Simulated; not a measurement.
# CsGa2Y, PBE: a self-consistent calculation at fixed positions

Program: an electronic-structure code (development build), plane waves with its own PAW datasets. The cell is a known structure type with other elements put in, then strained and with its atoms displaced. It was generated, and needn't be a real material.

## Input

Lengths are in Å, energies in eV and positions fractional. Keys for the starting density, mixing and convergence are left out.

```yaml
crystal:
  lattice:
    - [0.013536, 3.515487, 3.535757]
    - [3.647246, -0.09668, 3.645973]
    - [3.525522, 3.503979, 0.025045]
  atoms:
    - { symbol: Cs, position: [0.988606, 0.009707, 0.995958] }
    - { symbol: Ga, position: [0.23252, 0.243694, 0.275746] }
    - { symbol: Ga, position: [0.763987, 0.753541, 0.765604] }
    - { symbol: "Y", position: [0.503858, 0.507756, 0.494959] }
kpoints:
  mp_grid: { grid: [5, 4, 5], shift: [0.0, 0.5, 0.5] }
magnetization:
  spin_polarized: false
scf:
  occupations: { method: fermi_dirac }
  lower_state_search: "off"
hamiltonian:
  pseudopotentials: { kind: paw }
  xc: pbe
basis:
  ecutwfc: 420
```

## Result

- Free energy: -17083.4581 eV per cell, -4270.8645 eV per atom (its zero depends on the PAW datasets)
- Energy extrapolated to zero smearing: -17083.4110 eV per cell
- Valence electrons: 46
- k-points at the start of the run: 50
- Spin: not polarised

Electrons near each atom are the smooth valence density's integral over a sphere (radii in Å: Cs 1.40, Ga 1.40, Y 1.40). The spheres may overlap, only waves up to 11 Å⁻¹ are summed, and the values aren't ionic charges.

| Atom | Electrons |
|---|---|
| Cs 1 | 6.91 |
| Ga 2 | 12.01 |
| Ga 3 | 12.01 |
| Y 4 | 8.96 |

Long-wave Fourier components of the smooth valence density, as its integral over the cell times exp(-iG·r), in electrons:

| h k l | d, Å | Re | Im |
|---|---|---|---|
| 0 1 0 | 4.251 | -1.53 | 0.06 |
| 1 1 1 | 4.100 | -4.26 | 0.67 |
| 1 0 0 | 4.080 | -0.13 | 0.53 |
| 0 0 1 | 4.063 | -2.87 | -0.04 |
| 0 1 1 | 3.576 | -9.48 | 2.17 |
| 1 1 0 | 3.576 | -9.46 | -0.81 |
| 1 0 1 | 3.556 | -9.47 | 2.79 |
| 1 2 1 | 2.577 | 22.6 | -2.11 |
| 1 -1 0 | 2.560 | 22.6 | 0.40 |
| 0 1 -1 | 2.551 | 22.4 | 1.78 |
| 2 1 1 | 2.493 | 21.7 | -1.66 |
| 1 1 2 | 2.485 | 21.6 | -3.79 |
| 1 0 -1 | 2.483 | 21.7 | 2.11 |
| 0 2 1 | 2.201 | -2.71 | 0.14 |

This state isn't known to be the ground state.
